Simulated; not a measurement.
# LuBi2O4Br, PBE: a self-consistent calculation at fixed positions

Program: an electronic-structure code (development build), plane waves with its own PAW datasets. The cell matches entry 1526531 of the Crystallography Open Database, at 1.038 times its volume per atom.

## Input

Lengths are in Å, energies in eV and positions fractional. Keys for the starting density, mixing and convergence are left out.

```yaml
crystal:
  lattice:
    - [3.889291, 0.0, 0.0]
    - [0.0, 3.889291, 0.0]
    - [0.0, 0.0, 9.235142]
  atoms:
    - { symbol: Lu, position: [0.0, 0.0, 0.0] }
    - { symbol: Bi, position: [0.5, 0.5, 0.7293] }
    - { symbol: Bi, position: [0.5, 0.5, 0.2707] }
    - { symbol: O, position: [0.5, 0.0, 0.854] }
    - { symbol: O, position: [0.0, 0.5, 0.854] }
    - { symbol: O, position: [0.5, 0.0, 0.146] }
    - { symbol: O, position: [0.0, 0.5, 0.146] }
    - { symbol: Br, position: [0.0, 0.0, 0.5] }
kpoints:
  mp_grid: { grid: [5, 5, 2], shift: [0.5, 0.5, 0.0] }
magnetization:
  spin_polarized: false
scf:
  occupations: { method: fermi_dirac, width: 0.0104 }
  lower_state_search: "off"
hamiltonian:
  pseudopotentials: { kind: paw }
  xc: pbe
basis:
  ecutwfc: 420
```

## Result

- Free energy: -44584.0953 eV per cell, -5573.0119 eV per atom (its zero depends on the PAW datasets)
- Energy extrapolated to zero smearing: -44584.0953 eV per cell
- Valence electrons: 86
- k-points at the start of the run: 12
- Spin: not polarised

Electrons near each atom are the smooth valence density's integral over a sphere (radii in Å: Lu 1.40, Bi 1.40, O 0.95, Br 1.40). The spheres may overlap, only waves up to 11 Å⁻¹ are summed, and the values aren't ionic charges.

| Atom | Electrons |
|---|---|
| Lu 1 | 22.89 |
| Bi 2 | 12.70 |
| Bi 3 | 12.70 |
| O 4 | 5.68 |
| O 5 | 5.68 |
| O 6 | 5.68 |
| O 7 | 5.68 |
| Br 8 | 6.07 |

Long-wave Fourier components of the smooth valence density, as its integral over the cell times exp(-iG·r), in electrons:

| h k l | d, Å | Re | Im |
|---|---|---|---|
| 0 0 1 | 9.235 | 28.0 | 0.00 |
| 0 0 2 | 4.618 | -1.12 | 0.00 |
| 0 1 0 | 3.889 | 4.17 | 0.00 |
| 1 0 0 | 3.889 | 4.17 | 0.00 |
| 0 1 1 | 3.584 | 17.5 | 0.00 |
| 0 1 -1 | 3.584 | 17.5 | 0.00 |
| 1 0 1 | 3.584 | 17.5 | 0.00 |
| 1 0 -1 | 3.584 | 17.5 | 0.00 |
| 0 0 3 | 3.078 | 3.58 | 0.00 |
| 0 1 2 | 2.975 | 35.0 | 0.00 |
| 0 1 -2 | 2.975 | 35.0 | 0.00 |
| 1 0 2 | 2.975 | 35.0 | 0.00 |
| 1 0 -2 | 2.975 | 35.0 | 0.00 |
| 1 1 0 | 2.750 | 15.9 | 0.00 |

This state isn't known to be the ground state.
